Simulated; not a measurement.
# Si2Fe4O8, a composed functional: a self-consistent calculation at fixed positions

Program: an electronic-structure code (development build), plane waves with its own PAW datasets. The cell is a known structure type with other elements put in, at an estimated volume. It was generated, and needn't be a real material. It carries a charge of -2 e.

## Input

Lengths are in Å, energies in eV and positions fractional. Keys for the starting density, mixing and convergence are left out.

```yaml
crystal:
  lattice:
    - [4.86292399, 0.0, 0.0]
    - [0.0, 8.64194399, 0.0]
    - [0.0, 0.0, 2.68534963]
  atoms:
    - { symbol: Si, position: [0.0, 0.0, 0.0] }
    - { symbol: Si, position: [0.5, 0.5, 0.0] }
    - { symbol: Fe, position: [0.0819, 0.3329, 0.5] }
    - { symbol: Fe, position: [0.9181, 0.6671, 0.5] }
    - { symbol: Fe, position: [0.5819, 0.1671, 0.5] }
    - { symbol: Fe, position: [0.4181, 0.8329, 0.5] }
    - { symbol: O, position: [0.2164, 0.0448, 0.5] }
    - { symbol: O, position: [0.7836, 0.9552, 0.5] }
    - { symbol: O, position: [0.7164, 0.4552, 0.5] }
    - { symbol: O, position: [0.2836, 0.5448, 0.5] }
    - { symbol: O, position: [0.3925, 0.3087, 0.0] }
    - { symbol: O, position: [0.6075, 0.6913, 0.0] }
    - { symbol: O, position: [0.8925, 0.1913, 0.0] }
    - { symbol: O, position: [0.1075, 0.8087, 0.0] }
kpoints:
  mp_grid: { grid: [4, 2, 7], shift: [0.0, 0.0, 0.0] }
magnetization:
  spin_polarized: false
scf:
  occupations: { method: fermi_dirac }
  lower_state_search: "off"
hamiltonian:
  pseudopotentials: { kind: paw }
  xc: { exchange: { rpw86: 0.11, pbe: 0.89 }, correlation: pbe }
total_charge: -2
basis:
  ecutwfc: 420
```

## Result

- Free energy: -23714.0510 eV per cell, -1693.8608 eV per atom (its zero depends on the PAW datasets)
- Energy extrapolated to zero smearing: -23713.7010 eV per cell
- Valence electrons: 122
- k-points at the start of the run: 24
- Spin: not polarised

Electrons near each atom are the smooth valence density's integral over a sphere (radii in Å: Si 1.40, Fe 1.40, O 0.95). The spheres may overlap, only waves up to 11 Å⁻¹ are summed, and the values aren't ionic charges.

| Atom | Electrons |
|---|---|
| Si 1 | 7.41 |
| Si 2 | 7.41 |
| Fe 3 | 16.45 |
| Fe 4 | 16.45 |
| Fe 5 | 16.45 |
| Fe 6 | 16.45 |
| O 7 | 6.00 |
| O 8 | 6.00 |
| O 9 | 6.00 |
| O 10 | 6.00 |
| O 11 | 5.93 |
| O 12 | 5.93 |
| O 13 | 5.93 |
| O 14 | 5.93 |

Long-wave Fourier components of the smooth valence density, as the integral over the cell of the density times exp(-iG·r), in electrons:

| h k l | d, Å | Re | Im |
|---|---|---|---|
| 0 2 0 | 4.321 | -20.9 | 0.00 |
| 1 1 0 | 4.238 | -9.28 | 0.00 |
| 1 -1 0 | 4.238 | -9.28 | 0.00 |
| 1 2 0 | 3.230 | 18.5 | 0.00 |
| 1 -2 0 | 3.230 | -18.5 | 0.00 |
| 0 0 1 | 2.685 | -41.7 | 0.00 |
| 1 3 0 | 2.478 | 27.8 | 0.00 |
| 1 -3 0 | 2.478 | 27.8 | 0.00 |
| 2 0 0 | 2.432 | 11.3 | 0.00 |
| 2 1 0 | 2.341 | -17.6 | 0.00 |
| 2 -1 0 | 2.341 | 17.6 | 0.00 |
| 0 2 1 | 2.281 | -2.79 | 0.00 |
| 0 2 -1 | 2.281 | -2.79 | 0.00 |
| 1 1 1 | 2.268 | 18.1 | 0.00 |

This state isn't known to be the ground state. Spin polarisation was switched off, and a magnetic state may lie much lower.
